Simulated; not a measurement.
# SnOMn3, a composed functional: a self-consistent calculation at fixed positions

Program: an electronic-structure code (development build), plane waves with its own PAW datasets. The cell is a known structure type with other elements put in, at an estimated volume. It was generated, and needn't be a real material.

## Input

Lengths are in Å, energies in eV and positions fractional. Keys for the starting density, mixing and convergence are left out.

```yaml
crystal:
  lattice:
    - [4.341884, 0.0, 0.0]
    - [0.0, 4.341884, 0.0]
    - [0.0, 0.0, 4.341884]
  atoms:
    - { symbol: Sn, position: [0.0, 0.0, 0.0] }
    - { symbol: O, position: [0.5, 0.5, 0.5] }
    - { symbol: Mn, position: [0.0, 0.5, 0.5] }
    - { symbol: Mn, position: [0.5, 0.0, 0.5] }
    - { symbol: Mn, position: [0.5, 0.5, 0.0] }
kpoints:
  mp_grid: { grid: [3, 3, 3], shift: [0, 0, 0] }
magnetization:
  spin_polarized: false
scf:
  occupations: { method: fermi_dirac }
hamiltonian:
  pseudopotentials: { kind: paw }
  xc:
    exchange: pbe
    correlation: pbe
    exx: { coeff: 0.473, omega: 0.198 }
basis:
  ecutwfc: 420
```

## Result

The hybrid ran on the mesh above. Its free energy and density were then corrected to a 4×4×4 mesh, by adding the change that a PBE run showed between the two meshes.

- Free energy: -18280.4003 eV per cell, -3656.0801 eV per atom (its zero depends on the PAW datasets)
- Valence electrons: 65
- k-points at the start of the run: 4
- Spin: not polarised

Electrons near each atom are the smooth valence density's integral over a sphere (radii in Å: Sn 1.40, O 0.95, Mn 1.40). The spheres may overlap, only waves up to 11 Å⁻¹ are summed, and the values aren't ionic charges.

| Atom | Electrons |
|---|---|
| Sn 1 | 12.17 |
| O 2 | 5.74 |
| Mn 3 | 14.16 |
| Mn 4 | 14.16 |
| Mn 5 | 14.16 |

Long-wave Fourier components of the smooth valence density, as its integral over the cell times exp(-iG·r), in electrons:

| h k l | d, Å | Re | Im |
|---|---|---|---|
| 0 0 1 | 4.342 | -7.26 | 0.00 |
| 0 1 0 | 4.342 | -7.26 | 0.00 |
| 1 0 0 | 4.342 | -7.26 | 0.00 |
| 0 1 1 | 3.070 | 2.36 | 0.00 |
| 0 1 -1 | 3.070 | 2.36 | 0.00 |
| 1 0 1 | 3.070 | 2.36 | 0.00 |
| 1 0 -1 | 3.070 | 2.36 | 0.00 |
| 1 1 0 | 3.070 | 2.36 | 0.00 |
| 1 -1 0 | 3.070 | 2.36 | 0.00 |
| 1 1 1 | 2.507 | 30.7 | 0.00 |
| 1 1 -1 | 2.507 | 30.7 | 0.00 |
| 1 -1 1 | 2.507 | 30.7 | 0.00 |
| 1 -1 -1 | 2.507 | 30.7 | 0.00 |
| 0 0 2 | 2.171 | 33.6 | 0.00 |

This state isn't known to be the ground state.
